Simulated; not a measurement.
# Ca2Mn2O6, PBE +U: a self-consistent calculation at fixed positions

Program: an electronic-structure code (development build), plane waves with its own PAW datasets. The cell is a known structure type with other elements put in, at an estimated volume. It was generated, and needn't be a real material.

## Input

Lengths are in Å, energies in eV and positions fractional. Keys for the starting density, mixing and convergence are left out.

```yaml
crystal:
  lattice:
    - [2.33988522, -1.67395627, -4.23191383]
    - [0.0, 2.87700186, -4.23191383]
    - [3.25576269, 1.67395627, 4.23191383]
  atoms:
    - { symbol: Ca, position: [0.367, 0.367, 0.101] }
    - { symbol: Ca, position: [0.633, 0.633, 0.899] }
    - { symbol: Mn, position: [0.1553, 0.1553, 0.4659], spin: -1.72 }
    - { symbol: Mn, position: [0.8447, 0.8447, 0.5341], spin: 1.72 }
    - { symbol: O, position: [0.553, 0.96, 0.713] }
    - { symbol: O, position: [0.2, 0.553, 0.713] }
    - { symbol: O, position: [0.96, 0.2, 0.713] }
    - { symbol: O, position: [0.447, 0.04, 0.287] }
    - { symbol: O, position: [0.8, 0.447, 0.287] }
    - { symbol: O, position: [0.04, 0.8, 0.287] }
kpoints:
  mp_grid: { grid: [4, 4, 4], shift: [0.0, 0.0, 0.5] }
magnetization:
  spin_polarized: true
scf:
  occupations: { method: fermi_dirac }
hamiltonian:
  pseudopotentials: { kind: paw }
  xc: pbe
  hubbard:
    projectors: all-electron-ortho-atomic
    sites:
      - { species: Mn, l: d, u_eff: 2.25 }
      - { species: O, l: p, u_eff: 6.73 }
    v: [{ species: [Mn, O], l: [d, p], v: 1.44, r_cut: 2.253 }]
basis:
  ecutwfc: 420
```

## Result

- Free energy: -14829.2433 eV per cell, -1482.9243 eV per atom (its zero depends on the PAW datasets)
- Valence electrons: 86
- Spin: collinear
- Total spin moment of the cell: about 0.0 μB

Electrons near each atom are the smooth valence density's integral over a sphere (radii in Å: Ca 1.40, Mn 1.40, O 0.95). The spheres may overlap, only waves up to 11 Å⁻¹ are summed, and the values aren't ionic charges. The spin moments are the program's own, from other spheres that don't overlap.

| Atom | Electrons | Spin moment, μB |
|---|---|---|
| Ca 1 | 8.89 | 0.00 |
| Ca 2 | 8.89 | 0.00 |
| Mn 3 | 15.75 | -2.52 |
| Mn 4 | 15.75 | 2.52 |
| O 5 | 5.83 | 0.03 |
| O 6 | 5.83 | 0.03 |
| O 7 | 5.83 | 0.03 |
| O 8 | 5.83 | -0.03 |
| O 9 | 5.83 | -0.03 |
| O 10 | 5.83 | -0.03 |

Long-wave Fourier components of the smooth valence density, as the integral over the cell of the density times exp(-iG·r), in electrons:

| h k l | d, Å | Re | Im |
|---|---|---|---|
| 0 0 1 | 4.752 | -19.6 | 0.00 |
| 0 1 0 | 4.232 | 7.30 | 0.00 |
| 1 1 -1 | 4.232 | 7.30 | 0.00 |
| 1 0 0 | 4.232 | 7.30 | 0.00 |
| 1 1 0 | 3.764 | -14.3 | 0.00 |
| 0 1 -1 | 3.764 | -14.3 | 0.00 |
| 1 0 -1 | 3.764 | -14.3 | 0.00 |
| 0 1 1 | 2.777 | -21.8 | 0.00 |
| 1 1 -2 | 2.777 | -21.8 | 0.00 |
| 1 0 1 | 2.777 | -21.8 | 0.00 |
| 1 2 -1 | 2.559 | 16.8 | 0.00 |
| 1 -1 0 | 2.559 | 16.8 | 0.00 |
| 2 1 -1 | 2.559 | 16.8 | 0.00 |
| 0 1 -2 | 2.398 | 6.57 | 0.00 |

This state isn't known to be the ground state.
